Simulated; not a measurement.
# B6N12Li2Sr8, r2SCAN: a self-consistent calculation at fixed positions

Program: an electronic-structure code (development build), plane waves with its own PAW datasets. The cell is strained, with displaced atoms. It was generated, and needn't be a real material.

## Input

Lengths are in Å, energies in eV and positions fractional. Keys for the starting density, mixing and convergence are left out.

```yaml
crystal:
  lattice:
    - [-0.128923, 7.394804, 7.642334]
    - [3.739601, -3.895832, 3.955135]
    - [3.656034, 3.789586, -3.977813]
  atoms:
    - { symbol: B, position: [0.998603, 0.49157, 0.494426] }
    - { symbol: B, position: [0.496237, 0.99997, 0.981314] }
    - { symbol: B, position: [0.24682, 0.736263, 0.251127] }
    - { symbol: B, position: [0.747374, 0.246226, 0.762686] }
    - { symbol: B, position: [0.256843, 0.249325, 0.75331] }
    - { symbol: B, position: [0.75715, 0.770888, 0.251929] }
    - { symbol: "N", position: [0.987072, 0.320355, 0.315177] }
    - { symbol: "N", position: [0.510197, 0.814542, 0.796601] }
    - { symbol: "N", position: [0.153089, 0.839119, 0.145676] }
    - { symbol: "N", position: [0.650573, 0.350094, 0.66589] }
    - { symbol: "N", position: [0.006271, 0.700692, 0.692753] }
    - { symbol: "N", position: [0.505966, 0.173648, 0.175547] }
    - { symbol: "N", position: [0.344612, 0.669715, 0.338851] }
    - { symbol: "N", position: [0.848671, 0.173031, 0.85062] }
    - { symbol: "N", position: [0.161063, 0.16565, 0.82899] }
    - { symbol: "N", position: [0.66273, 0.646871, 0.318279] }
    - { symbol: "N", position: [0.343488, 0.355035, 0.676967] }
    - { symbol: "N", position: [0.848263, 0.828941, 0.178526] }
    - { symbol: Li, position: [0.008273, 0.008615, 0.006799] }
    - { symbol: Li, position: [0.493563, 0.509418, 0.4895] }
    - { symbol: Sr, position: [0.262052, 0.245311, 0.249611] }
    - { symbol: Sr, position: [0.755205, 0.757895, 0.752726] }
    - { symbol: Sr, position: [0.25367, 0.740723, 0.749729] }
    - { symbol: Sr, position: [0.751035, 0.224921, 0.233046] }
    - { symbol: Sr, position: [0.001949, 0.009241, 0.505502] }
    - { symbol: Sr, position: [0.501704, 0.49879, 0.002597] }
    - { symbol: Sr, position: [0.015824, 0.505134, 0.00151] }
    - { symbol: Sr, position: [0.492299, 0.99094, 0.498604] }
kpoints:
  mp_grid: { grid: [2, 3, 3], shift: [0.0, 0.5, 0.0] }
magnetization:
  spin_polarized: false
scf:
  occupations: { method: fermi_dirac }
  lower_state_search: "off"
hamiltonian:
  pseudopotentials: { kind: paw }
  xc: r2scan
basis:
  ecutwfc: 500
```

## Result

- Free energy: -34440.4017 eV per cell, -1230.0143 eV per atom (its zero depends on the PAW datasets)
- Energy extrapolated to zero smearing: -34440.4017 eV per cell
- Valence electrons: 164
- k-points at the start of the run: 10
- Spin: not polarised

Electrons near each atom are the smooth valence density's integral over a sphere (radii in Å: B 1.15, N 1.02, Li 1.40, Sr 1.40). The spheres may overlap, only waves up to 11 Å⁻¹ are summed, and the values aren't ionic charges.

| Atom | Electrons |
|---|---|
| B 1 | 4.07 |
| B 2 | 4.22 |
| B 3 | 4.01 |
| B 4 | 3.83 |
| B 5 | 4.16 |
| B 6 | 4.39 |
| N 7 | 5.13 |
| N 8 | 5.05 |
| N 9 | 4.93 |
| N 10 | 4.89 |
| N 11 | 4.90 |
| N 12 | 5.06 |
| N 13 | 5.13 |
| N 14 | 5.05 |
| N 15 | 5.07 |
| N 16 | 4.91 |
| N 17 | 5.05 |
| N 18 | 5.26 |
| Li 19 | 2.71 |
| Li 20 | 2.69 |
| Sr 21 | 8.03 |
| Sr 22 | 8.04 |
| Sr 23 | 8.06 |
| Sr 24 | 8.06 |
| Sr 25 | 8.07 |
| Sr 26 | 8.09 |
| Sr 27 | 8.07 |
| Sr 28 | 8.06 |

Long-wave Fourier components of the smooth valence density, as the integral over the cell of the density times exp(-iG·r), in electrons:

| h k l | d, Å | Re | Im |
|---|---|---|---|
| 1 0 0 | 10.626 | -0.37 | -1.00 |
| 0 1 0 | 6.189 | 0.61 | 0.83 |
| 0 0 1 | 6.097 | 2.14 | 0.40 |
| 0 1 -1 | 5.519 | 1.75 | -0.81 |
| 1 0 -1 | 5.379 | 2.16 | 0.88 |
| 1 -1 0 | 5.354 | 3.90 | 1.39 |
| 1 1 0 | 5.342 | 4.75 | 1.74 |
| 2 0 0 | 5.313 | 5.17 | 0.92 |
| 1 0 1 | 5.203 | 5.85 | 0.39 |
| 1 1 -1 | 4.965 | 0.28 | 2.33 |
| 1 -1 1 | 4.834 | -1.58 | -0.09 |
| 2 0 -1 | 4.084 | -3.20 | -3.31 |
| 2 -1 0 | 4.036 | -0.89 | 0.96 |
| 2 1 0 | 4.026 | 1.12 | 1.18 |

This state isn't known to be the ground state.
